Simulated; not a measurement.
# Mo2Al2Si2, PBE0: a self-consistent calculation at fixed positions

Program: an electronic-structure code (development build), plane waves with its own PAW datasets. The cell is a known structure type with other elements put in, then strained and with its atoms displaced. It was generated, and needn't be a real material.

## Input

Lengths are in Å, energies in eV and positions fractional. Keys for the starting density, mixing and convergence are left out.

```yaml
crystal:
  lattice:
    - [3.425316, -0.070474, 0.064996]
    - [1.866022, -7.745793, 0.135172]
    - [-0.062863, 0.045632, -3.340025]
  atoms:
    - { symbol: Mo, position: [0.420915, 0.177041, 0.765756] }
    - { symbol: Mo, position: [0.583906, 0.81281, 0.264134] }
    - { symbol: Al, position: [0.186301, 0.587343, 0.764726] }
    - { symbol: Al, position: [0.806802, 0.395457, 0.236052] }
    - { symbol: Si, position: [0.986356, 0.064757, 0.269266] }
    - { symbol: Si, position: [0.031859, 0.940831, 0.77534] }
kpoints:
  mp_grid: { grid: [3, 1, 3], shift: [0, 0, 0] }
magnetization:
  spin_polarized: false
scf:
  occupations: { method: fermi_dirac, width: 0.0132 }
hamiltonian:
  pseudopotentials: { kind: paw }
  xc: pbe0
basis:
  ecutwfc: 420
```

## Result

The hybrid ran on the mesh above. Its free energy and density were then corrected to a 5×3×5 mesh, by adding the change that a PBE run showed between the two meshes.

- Free energy: -12261.4385 eV per cell, -2043.5731 eV per atom (its zero depends on the PAW datasets)
- Valence electrons: 42
- k-points at the start of the run: 5
- Spin: not polarised

Electrons near each atom are the smooth valence density's integral over a sphere (radii in Å: Mo 1.40, Al 1.40, Si 1.40). The spheres may overlap, only waves up to 11 Å⁻¹ are summed, and the values aren't ionic charges.

| Atom | Electrons |
|---|---|
| Mo 1 | 12.94 |
| Mo 2 | 12.80 |
| Al 3 | 2.05 |
| Al 4 | 2.12 |
| Si 5 | 4.93 |
| Si 6 | 4.89 |

Long-wave Fourier components of the smooth valence density, as its integral over the cell times exp(-iG·r), in electrons:

| h k l | d, Å | Re | Im |
|---|---|---|---|
| 0 1 0 | 7.704 | 12.7 | 0.02 |
| 0 2 0 | 3.852 | -9.08 | -0.83 |
| 1 1 0 | 3.369 | -10.7 | -0.44 |
| 0 0 1 | 3.337 | 0.30 | -0.01 |
| 1 0 0 | 3.312 | -11.5 | 0.05 |
| 0 1 -1 | 3.092 | -12.9 | -1.68 |
| 0 1 1 | 3.034 | 12.8 | -0.78 |
| 1 2 0 | 2.901 | 4.20 | -0.09 |
| 1 -1 0 | 2.797 | 2.27 | -0.12 |
| 0 3 0 | 2.568 | -11.5 | -1.20 |
| 0 2 -1 | 2.555 | -8.93 | -1.44 |
| 0 2 1 | 2.491 | 8.72 | -0.12 |
| 1 1 -1 | 2.422 | 7.30 | 0.81 |
| 1 0 -1 | 2.387 | -5.79 | -0.44 |

This state isn't known to be the ground state.
